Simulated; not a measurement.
# TiPt3, a composed functional: a self-consistent calculation at fixed positions

Program: an electronic-structure code (development build), plane waves with its own PAW datasets. The cell matches entry 1539263 of the Crystallography Open Database, at 1.015 times its volume per atom.

## Input

Lengths are in Å, energies in eV and positions fractional. Keys for the starting density, mixing and convergence are left out.

```yaml
crystal:
  lattice:
    - [3.916063, 0.0, 0.0]
    - [0.0, 3.916063, 0.0]
    - [0.0, 0.0, 3.916063]
  atoms:
    - { symbol: Ti, position: [0.0, 0.0, 0.0] }
    - { symbol: Pt, position: [0.0, 0.5, 0.5] }
    - { symbol: Pt, position: [0.5, 0.0, 0.5] }
    - { symbol: Pt, position: [0.5, 0.5, 0.0] }
kpoints:
  mp_grid: { grid: [3, 3, 3], shift: [0, 0, 0] }
magnetization:
  spin_polarized: false
scf:
  occupations: { method: fermi_dirac }
hamiltonian:
  pseudopotentials: { kind: paw }
  xc:
    exchange: pbe
    correlation: pbe
    exx: [{ coeff: 0.275, omega: 1.097 }, { coeff: 0.061 }]
basis:
  ecutwfc: 420
```

## Result

The hybrid ran on the mesh above. Its free energy and density were then corrected to a 5×5×5 mesh, by adding the change that a PBE run showed between the two meshes.

- Free energy: -40076.5737 eV per cell, -10019.1434 eV per atom (its zero depends on the PAW datasets)
- Valence electrons: 66
- k-points at the start of the run: 4
- Spin: not polarised

Electrons near each atom are the smooth valence density's integral over a sphere (radii in Å: Ti 1.40, Pt 1.40). The spheres may overlap, only waves up to 11 Å⁻¹ are summed, and the values aren't ionic charges.

| Atom | Electrons |
|---|---|
| Ti 1 | 10.93 |
| Pt 2 | 17.19 |
| Pt 3 | 17.19 |
| Pt 4 | 17.19 |

Long-wave Fourier components of the smooth valence density, as its integral over the cell times exp(-iG·r), in electrons:

| h k l | d, Å | Re | Im |
|---|---|---|---|
| 0 0 1 | 3.916 | -4.63 | 0.00 |
| 0 1 0 | 3.916 | -4.63 | 0.00 |
| 1 0 0 | 3.916 | -4.63 | 0.00 |
| 0 1 1 | 2.769 | -3.33 | 0.00 |
| 0 1 -1 | 2.769 | -3.33 | 0.00 |
| 1 0 1 | 2.769 | -3.33 | 0.00 |
| 1 0 -1 | 2.769 | -3.33 | 0.00 |
| 1 1 0 | 2.769 | -3.33 | 0.00 |
| 1 -1 0 | 2.769 | -3.33 | 0.00 |
| 1 1 1 | 2.261 | 28.7 | 0.00 |
| 1 1 -1 | 2.261 | 28.7 | 0.00 |
| 1 -1 1 | 2.261 | 28.7 | 0.00 |
| 1 -1 -1 | 2.261 | 28.7 | 0.00 |
| 0 0 2 | 1.958 | 22.9 | 0.00 |

This state isn't known to be the ground state.
